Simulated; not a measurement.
# PbMg2Tb3InN, PBE: a self-consistent calculation at fixed positions

Program: an electronic-structure code (development build), plane waves with its own PAW datasets. The cell is a stack of two films. It was generated, and needn't be a real material.

## Input

Lengths are in Å, energies in eV and positions fractional. Keys for the starting density, mixing and convergence are left out.

```yaml
crystal:
  lattice:
    - [4.932099, -0.021412, -0.023446]
    - [-0.021412, 4.837839, -0.060091]
    - [-0.045244, -0.115957, 9.398021]
  atoms:
    - { symbol: Pb, position: [0.652626, 0.410353, 0.284716] }
    - { symbol: Mg, position: [0.163267, 0.417025, 0.093584] }
    - { symbol: Mg, position: [0.620824, 0.920173, 0.11443] }
    - { symbol: Tb, position: [0.355262, 0.387309, 0.799817] }
    - { symbol: Tb, position: [0.805873, 0.835981, 0.822364] }
    - { symbol: Tb, position: [0.821136, 0.409846, 0.547903] }
    - { symbol: In, position: [0.3542, 0.885605, 0.52599] }
    - { symbol: "N", position: [0.813905, 0.328146, 0.807543] }
kpoints:
  mp_grid: { grid: [4, 4, 2], shift: [0.0, 0.5, 0.0] }
magnetization:
  spin_polarized: false
scf:
  occupations: { method: fermi_dirac }
  lower_state_search: "off"
hamiltonian:
  pseudopotentials: { kind: paw }
  xc: pbe
basis:
  ecutwfc: 420
```

## Result

- Free energy: -51552.4039 eV per cell, -6444.0505 eV per atom (its zero depends on the PAW datasets)
- Energy extrapolated to zero smearing: -51551.2126 eV per cell
- Valence electrons: 109
- k-points at the start of the run: 16
- Spin: not polarised

Electrons near each atom are the smooth valence density's integral over a sphere (radii in Å: Pb 1.40, Mg 1.40, Tb 1.40, In 1.40, N 1.02). The spheres may overlap, only waves up to 11 Å⁻¹ are summed, and the values aren't ionic charges.

| Atom | Electrons |
|---|---|
| Pb 1 | 12.24 |
| Mg 2 | 8.81 |
| Mg 3 | 8.87 |
| Tb 4 | 16.97 |
| Tb 5 | 16.95 |
| Tb 6 | 17.01 |
| In 7 | 11.38 |
| N 8 | 4.73 |

Long-wave Fourier components of the smooth valence density, as its integral over the cell times exp(-iG·r), in electrons:

| h k l | d, Å | Re | Im |
|---|---|---|---|
| 0 0 1 | 9.396 | -1.78 | 20.5 |
| 1 0 0 | 4.932 | -10.2 | 19.5 |
| 0 1 0 | 4.837 | -20.0 | -8.01 |
| 0 0 2 | 4.698 | -7.96 | 0.31 |
| 1 0 -1 | 4.384 | -0.02 | -10.1 |
| 1 0 1 | 4.349 | 0.46 | 1.23 |
| 0 1 -1 | 4.344 | 7.34 | 3.65 |
| 0 1 1 | 4.258 | 2.61 | 2.45 |
| 1 -1 0 | 3.469 | 0.16 | 2.12 |
| 1 1 0 | 3.438 | -9.93 | 0.85 |
| 1 0 -2 | 3.418 | 12.6 | -4.97 |
| 0 1 -2 | 3.412 | 8.72 | 6.49 |
| 1 0 2 | 3.385 | 2.04 | -8.54 |
| 0 1 2 | 3.329 | 5.47 | 4.02 |

This state isn't known to be the ground state.
